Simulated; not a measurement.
# Zn2Cl8K2, a composed functional: a self-consistent calculation at fixed positions

Program: an electronic-structure code (development build), plane waves with its own PAW datasets. The cell is a known structure type with other elements put in, then strained and with its atoms displaced. It was generated, and needn't be a real material.

## Input

Lengths are in Å, energies in eV and positions fractional. Keys for the starting density, mixing and convergence are left out.

```yaml
crystal:
  lattice:
    - [0.006123, 6.637114, -0.002799]
    - [6.685372, 0.006123, -0.013391]
    - [3.360638, 3.32473, -7.452069]
  atoms:
    - { symbol: Zn, position: [0.402941, 0.128905, 0.765293] }
    - { symbol: Zn, position: [0.610078, 0.898592, 0.232762] }
    - { symbol: Cl, position: [0.698978, 0.376037, 0.587592] }
    - { symbol: Cl, position: [0.878997, 0.72255, 0.065146] }
    - { symbol: Cl, position: [0.226554, 0.037689, 0.562225] }
    - { symbol: Cl, position: [0.510193, 0.186406, 0.087423] }
    - { symbol: Cl, position: [0.32449, 0.589584, 0.439841] }
    - { symbol: Cl, position: [0.141682, 0.285195, 0.913457] }
    - { symbol: Cl, position: [0.810615, 0.972908, 0.420587] }
    - { symbol: Cl, position: [0.461283, 0.816656, 0.922042] }
    - { symbol: K, position: [0.847605, 0.612889, 0.76203] }
    - { symbol: K, position: [0.112863, 0.343184, 0.258658] }
kpoints:
  mp_grid: { grid: [3, 3, 3], shift: [0.0, 0.5, 0.5] }
magnetization:
  spin_polarized: false
scf:
  occupations: { method: fermi_dirac }
  lower_state_search: "off"
hamiltonian:
  pseudopotentials: { kind: paw }
  xc: { exchange: rpbe, correlation: pbe }
basis:
  ecutwfc: 420
```

## Result

- Free energy: -18411.3666 eV per cell, -1534.2805 eV per atom (its zero depends on the PAW datasets)
- Energy extrapolated to zero smearing: -18411.1351 eV per cell
- Valence electrons: 98
- k-points at the start of the run: 14
- Spin: not polarised

Electrons near each atom are the smooth valence density's integral over a sphere (radii in Å: Zn 1.40, Cl 1.28, K 1.40). The spheres may overlap, only waves up to 11 Å⁻¹ are summed, and the values aren't ionic charges.

| Atom | Electrons |
|---|---|
| Zn 1 | 11.46 |
| Zn 2 | 11.17 |
| Cl 3 | 6.22 |
| Cl 4 | 6.13 |
| Cl 5 | 6.08 |
| Cl 6 | 6.28 |
| Cl 7 | 6.12 |
| Cl 8 | 6.19 |
| Cl 9 | 6.14 |
| Cl 10 | 6.24 |
| K 11 | 7.84 |
| K 12 | 7.88 |

Long-wave Fourier components of the smooth valence density, as its integral over the cell times exp(-iG·r), in electrons:

| h k l | d, Å | Re | Im |
|---|---|---|---|
| 0 0 1 | 7.444 | 1.93 | 0.79 |
| 0 1 1 | 6.108 | 8.46 | -1.83 |
| 0 1 0 | 6.090 | 11.0 | -4.14 |
| 1 0 1 | 6.064 | 3.42 | -1.62 |
| 1 0 0 | 6.060 | -12.1 | 0.35 |
| 1 1 1 | 4.714 | -8.62 | 0.54 |
| 1 -1 0 | 4.706 | 0.13 | -0.90 |
| 0 1 2 | 3.992 | -7.09 | 2.99 |
| 1 1 2 | 3.989 | 30.7 | -0.23 |
| 1 -1 -1 | 3.982 | -32.2 | -1.15 |
| 0 1 -1 | 3.977 | -5.39 | 5.15 |
| 1 1 0 | 3.977 | -32.2 | -0.09 |
| 1 0 2 | 3.976 | 13.5 | -0.94 |
| 1 -1 1 | 3.974 | 29.2 | -2.31 |

This state isn't known to be the ground state.
